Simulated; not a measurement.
# Os2F2In2, r2SCAN: a self-consistent calculation at fixed positions

Program: an electronic-structure code (development build), plane waves with its own PAW datasets. The cell is a known structure type with other elements put in, at an estimated volume. It was generated, and needn't be a real material.

## Input

Lengths are in Å, energies in eV and positions fractional. Keys for the starting density, mixing and convergence are left out.

```yaml
crystal:
  lattice:
    - [3.696112, 0.0, 0.0]
    - [0.0, 3.696112, 0.0]
    - [0.0, 0.0, 6.711361]
  atoms:
    - { symbol: Os, position: [0.0, 0.5, 0.195] }
    - { symbol: Os, position: [0.5, 0.0, 0.805] }
    - { symbol: F, position: [0.0, 0.0, 0.0] }
    - { symbol: F, position: [0.5, 0.5, 0.0] }
    - { symbol: In, position: [0.0, 0.5, 0.65] }
    - { symbol: In, position: [0.5, 0.0, 0.35] }
kpoints:
  mp_grid: { grid: [5, 5, 3], shift: [0.5, 0.5, 0.5] }
magnetization:
  spin_polarized: false
scf:
  occupations: { method: methfessel_paxton, width: 0.0638 }
  lower_state_search: "off"
hamiltonian:
  pseudopotentials: { kind: paw }
  xc: r2scan
basis:
  ecutwfc: 500
```

## Result

- Free energy: -35630.9731 eV per cell, -5938.4955 eV per atom (its zero depends on the PAW datasets)
- Energy extrapolated to zero smearing: -35630.9731 eV per cell
- Valence electrons: 72
- k-points at the start of the run: 12
- Spin: not polarised

Electrons near each atom are the smooth valence density's integral over a sphere (radii in Å: Os 1.40, F 0.96, In 1.40). The spheres may overlap, only waves up to 11 Å⁻¹ are summed, and the values aren't ionic charges.

| Atom | Electrons |
|---|---|
| Os 1 | 14.64 |
| Os 2 | 14.64 |
| F 3 | 6.74 |
| F 4 | 6.74 |
| In 5 | 11.53 |
| In 6 | 11.53 |

Long-wave Fourier components of the smooth valence density, as its integral over the cell times exp(-iG·r), in electrons:

| h k l | d, Å | Re | Im |
|---|---|---|---|
| 0 0 1 | 6.711 | 9.22 | 0.00 |
| 0 0 2 | 3.356 | -9.76 | 0.00 |
| 0 1 1 | 3.238 | 0.00 | 5.49 |
| 0 1 -1 | 3.238 | 0.00 | -5.49 |
| 1 0 1 | 3.238 | 0.00 | -5.49 |
| 1 0 -1 | 3.238 | 0.00 | 5.49 |
| 1 1 0 | 2.614 | -18.8 | 0.00 |
| 1 -1 0 | 2.614 | -18.8 | 0.00 |
| 0 1 2 | 2.485 | 0.00 | 21.0 |
| 0 1 -2 | 2.485 | 0.00 | -21.0 |
| 1 0 2 | 2.485 | 0.00 | -21.0 |
| 1 0 -2 | 2.485 | 0.00 | 21.0 |
| 1 1 1 | 2.435 | 11.9 | 0.00 |
| 1 1 -1 | 2.435 | 11.9 | 0.00 |

This state isn't known to be the ground state.
